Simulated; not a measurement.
# CB2TbNi2, PBE: a self-consistent calculation at fixed positions

Program: an electronic-structure code (development build), plane waves with its own PAW datasets. The cell is a slab in vacuum. It was generated, and needn't be a real material.

## Input

Lengths are in Å, energies in eV and positions fractional. Keys for the starting density, mixing and convergence are left out.

```yaml
crystal:
  lattice:
    - [3.458898, 0.0, 0.0]
    - [-0.003584, -3.550016, 0.0]
    - [0.0, 0.0, 13.533447]
  atoms:
    - { symbol: C, position: [0.071232, 0.060914, 0.057346] }
    - { symbol: B, position: [0.586592, 0.61679, 0.320644] }
    - { symbol: B, position: [0.078793, 0.068108, 0.160814] }
    - { symbol: Tb, position: [0.575031, 0.588858, 0.050863] }
    - { symbol: Ni, position: [0.584295, 0.080596, 0.240194] }
    - { symbol: Ni, position: [0.060539, 0.587941, 0.243471] }
kpoints:
  mp_grid: { grid: [5, 5, 1], shift: [0.0, 0.0, 0.0] }
magnetization:
  spin_polarized: false
scf:
  occupations: { method: fermi_dirac }
  lower_state_search: "off"
hamiltonian:
  pseudopotentials: { kind: paw }
  xc: pbe
basis:
  ecutwfc: 420
```

## Result

- Free energy: -22179.9542 eV per cell, -3696.6590 eV per atom (its zero depends on the PAW datasets)
- Energy extrapolated to zero smearing: -22179.5435 eV per cell
- Valence electrons: 65
- k-points at the start of the run: 13
- Spin: not polarised

Electrons near each atom are the smooth valence density's integral over a sphere (radii in Å: C 1.06, B 1.15, Tb 1.40, Ni 1.38). The spheres may overlap, only waves up to 11 Å⁻¹ are summed, and the values aren't ionic charges.

| Atom | Electrons |
|---|---|
| C 1 | 4.04 |
| B 2 | 2.67 |
| B 3 | 3.66 |
| Tb 4 | 16.98 |
| Ni 5 | 18.22 |
| Ni 6 | 18.22 |

Long-wave Fourier components of the smooth valence density, as its integral over the cell times exp(-iG·r), in electrons:

| h k l | d, Å | Re | Im |
|---|---|---|---|
| 0 0 1 | 13.533 | 23.2 | -47.6 |
| 0 0 2 | 6.767 | -20.0 | -16.4 |
| 0 0 3 | 4.511 | 5.16 | 16.2 |
| 0 1 0 | 3.550 | -7.54 | 6.76 |
| 1 0 0 | 3.459 | -7.68 | 6.52 |
| 0 1 1 | 3.434 | -3.47 | 6.48 |
| 0 1 -1 | 3.434 | -8.96 | 2.56 |
| 0 0 4 | 3.383 | 30.8 | -9.39 |
| 1 0 1 | 3.351 | -3.82 | 5.48 |
| 1 0 -1 | 3.351 | -10.6 | 2.09 |
| 0 1 2 | 3.144 | -4.76 | 5.53 |
| 0 1 -2 | 3.144 | -8.28 | 1.33 |
| 1 0 2 | 3.080 | -5.61 | 4.81 |
| 1 0 -2 | 3.080 | -9.32 | -1.84 |

This state isn't known to be the ground state.
